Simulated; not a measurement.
# Cd3Nb, a composed functional: a self-consistent calculation at fixed positions

Program: an electronic-structure code (development build), plane waves with its own PAW datasets. The cell matches entry 2310296 of the Crystallography Open Database, at 0.995 times its volume per atom.

## Input

Lengths are in Å, energies in eV and positions fractional. Keys for the starting density, mixing and convergence are left out.

```yaml
crystal:
  lattice:
    - [4.20817303, 0.0, 0.0]
    - [0.0, 4.20817303, 0.0]
    - [0.0, 0.0, 4.20817303]
  atoms:
    - { symbol: Cd, position: [0.0, 0.5, 0.5] }
    - { symbol: Cd, position: [0.5, 0.0, 0.5] }
    - { symbol: Cd, position: [0.5, 0.5, 0.0] }
    - { symbol: Nb, position: [0.0, 0.0, 0.0] }
kpoints:
  mp_grid: { grid: [4, 4, 4], shift: [0.0, 0.0, 0.0] }
magnetization:
  spin_polarized: false
scf:
  occupations: { method: tetrahedron }
  lower_state_search: "off"
hamiltonian:
  pseudopotentials: { kind: paw }
  xc: { exchange: pbe, correlation: vwn5 }
basis:
  ecutwfc: 420
```

## Result

- Free energy: -29525.4028 eV per cell, -7381.3507 eV per atom (its zero depends on the PAW datasets)
- Valence electrons: 73
- k-points at the start of the run: 10
- Spin: not polarised

Electrons near each atom are the smooth valence density's integral over a sphere (radii in Å: Cd 1.40, Nb 1.40). The spheres may overlap, only waves up to 11 Å⁻¹ are summed, and the values aren't ionic charges.

| Atom | Electrons |
|---|---|
| Cd 1 | 19.00 |
| Cd 2 | 19.00 |
| Cd 3 | 19.00 |
| Nb 4 | 11.26 |

Long-wave Fourier components of the smooth valence density, as its integral over the cell times exp(-iG·r), in electrons:

| h k l | d, Å | Re | Im |
|---|---|---|---|
| 0 0 1 | 4.208 | -6.92 | 0.00 |
| 0 1 0 | 4.208 | -6.92 | 0.00 |
| 1 0 0 | 4.208 | -6.92 | 0.00 |
| 0 1 1 | 2.976 | -6.76 | 0.00 |
| 0 1 -1 | 2.976 | -6.76 | 0.00 |
| 1 0 1 | 2.976 | -6.76 | 0.00 |
| 1 0 -1 | 2.976 | -6.76 | 0.00 |
| 1 1 0 | 2.976 | -6.76 | 0.00 |
| 1 -1 0 | 2.976 | -6.76 | 0.00 |
| 1 1 1 | 2.430 | 39.3 | 0.00 |
| 1 1 -1 | 2.430 | 39.3 | 0.00 |
| 1 -1 1 | 2.430 | 39.3 | 0.00 |
| 1 -1 -1 | 2.430 | 39.3 | 0.00 |
| 0 0 2 | 2.104 | 33.5 | 0.00 |

This state isn't known to be the ground state.
